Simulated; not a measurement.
# GaHSiCa, PBE: a self-consistent calculation at fixed positions

Program: an electronic-structure code (development build), plane waves with its own PAW datasets. The cell is a known structure type with other elements put in, then strained and with its atoms displaced. It was generated, and needn't be a real material.

## Input

Lengths are in Å, energies in eV and positions fractional. Keys for the starting density, mixing and convergence are left out.

```yaml
crystal:
  lattice:
    - [2.125429, 3.68169, 0.062326]
    - [-1.906297, 3.555174, -0.002683]
    - [0.075167, 0.039816, 4.901279]
  atoms:
    - { symbol: Ga, position: [0.67106, 0.679504, 0.529142] }
    - { symbol: H, position: [0.712478, 0.644062, 0.895946] }
    - { symbol: Si, position: [0.327589, 0.363352, 0.452721] }
    - { symbol: Ca, position: [0.012652, 0.989777, 0.010682] }
kpoints:
  mp_grid: { grid: [5, 5, 4], shift: [0.5, 0.5, 0.5] }
magnetization:
  spin_polarized: false
scf:
  occupations: { method: fermi_dirac, width: 0.0288 }
  lower_state_search: "off"
hamiltonian:
  pseudopotentials: { kind: paw }
  xc: pbe
basis:
  ecutwfc: 420
```

## Result

- Free energy: -6252.8893 eV per cell, -1563.2223 eV per atom (its zero depends on the PAW datasets)
- Energy extrapolated to zero smearing: -6252.8893 eV per cell
- Valence electrons: 28
- k-points at the start of the run: 50
- Spin: not polarised

Electrons near each atom are the smooth valence density's integral over a sphere (radii in Å: Ga 1.40, H 0.66, Si 1.40, Ca 1.40). The spheres may overlap, only waves up to 11 Å⁻¹ are summed, and the values aren't ionic charges.

| Atom | Electrons |
|---|---|
| Ga 1 | 12.30 |
| H 2 | 0.66 |
| Si 3 | 3.40 |
| Ca 4 | 8.38 |

Long-wave Fourier components of the smooth valence density, as its integral over the cell times exp(-iG·r), in electrons:

| h k l | d, Å | Re | Im |
|---|---|---|---|
| 0 0 1 | 4.899 | -5.01 | 1.27 |
| 1 1 0 | 3.613 | -0.64 | -7.11 |
| 1 0 0 | 3.611 | 0.59 | 7.48 |
| 0 1 0 | 3.428 | 0.46 | 8.60 |
| 1 0 1 | 2.957 | 7.87 | -7.87 |
| 1 1 1 | 2.929 | 12.6 | 4.19 |
| 1 1 -1 | 2.887 | 8.62 | 7.15 |
| 1 0 -1 | 2.860 | 11.9 | -5.65 |
| 0 1 -1 | 2.834 | 11.2 | -5.27 |
| 0 1 1 | 2.784 | 7.11 | -7.47 |
| 0 0 2 | 2.450 | 12.6 | -2.68 |
| 2 1 0 | 2.125 | 11.6 | -1.58 |
| 1 0 2 | 2.061 | 2.25 | 6.23 |
| 1 1 2 | 2.042 | -1.96 | -4.79 |

This state isn't known to be the ground state.
